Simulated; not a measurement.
# Se2KCl, PBE: a self-consistent calculation at fixed positions

Program: an electronic-structure code (development build), plane waves with its own PAW datasets. The cell is a known structure type with other elements put in, at an estimated volume. It was generated, and needn't be a real material.

## Input

Lengths are in Å, energies in eV and positions fractional. Keys for the starting density, mixing and convergence are left out.

```yaml
crystal:
  lattice:
    - [3.966102, 0.0, 0.0]
    - [-1.983051, 3.434745, 0.0]
    - [0.0, -2.289826, 7.731958]
  atoms:
    - { symbol: Se, position: [0.276, 0.552, 0.828] }
    - { symbol: Se, position: [0.724, 0.448, 0.172] }
    - { symbol: K, position: [0.5, 0.0, 0.5] }
    - { symbol: Cl, position: [0.0, 0.0, 0.0] }
kpoints:
  mp_grid: { grid: [5, 6, 3], shift: [0.5, 0.5, 0.5] }
magnetization:
  spin_polarized: false
scf:
  occupations: { method: fermi_dirac }
  lower_state_search: "off"
hamiltonian:
  pseudopotentials: { kind: paw }
  xc: pbe
basis:
  ecutwfc: 420
```

## Result

- Free energy: -13553.9943 eV per cell, -3388.4986 eV per atom (its zero depends on the PAW datasets)
- Energy extrapolated to zero smearing: -13553.9276 eV per cell
- Valence electrons: 48
- k-points at the start of the run: 45
- Spin: not polarised

Electrons near each atom are the smooth valence density's integral over a sphere (radii in Å: Se 1.40, K 1.40, Cl 1.28). The spheres may overlap, only waves up to 11 Å⁻¹ are summed, and the values aren't ionic charges.

| Atom | Electrons |
|---|---|
| Se 1 | 14.77 |
| Se 2 | 14.77 |
| K 3 | 7.84 |
| Cl 4 | 6.11 |

Long-wave Fourier components of the smooth valence density, as its integral over the cell times exp(-iG·r), in electrons:

| h k l | d, Å | Re | Im |
|---|---|---|---|
| 0 0 1 | 7.732 | 12.4 | 0.00 |
| 0 0 2 | 3.866 | -3.48 | 0.00 |
| 0 1 -1 | 3.398 | -5.44 | 0.00 |
| 1 0 0 | 3.398 | -5.44 | 0.00 |
| 1 -1 0 | 3.398 | -5.44 | 0.00 |
| 0 1 0 | 3.293 | -12.5 | 0.00 |
| 1 0 -1 | 3.293 | -12.5 | 0.00 |
| 1 -1 1 | 3.293 | -12.5 | 0.00 |
| 0 1 -2 | 2.955 | 25.4 | 0.00 |
| 1 0 1 | 2.955 | 25.4 | 0.00 |
| 1 -1 -1 | 2.955 | 25.4 | 0.00 |
| 0 1 1 | 2.760 | -16.5 | 0.00 |
| 1 0 -2 | 2.760 | -16.5 | 0.00 |
| 1 -1 2 | 2.760 | -16.5 | 0.00 |

This state isn't known to be the ground state.
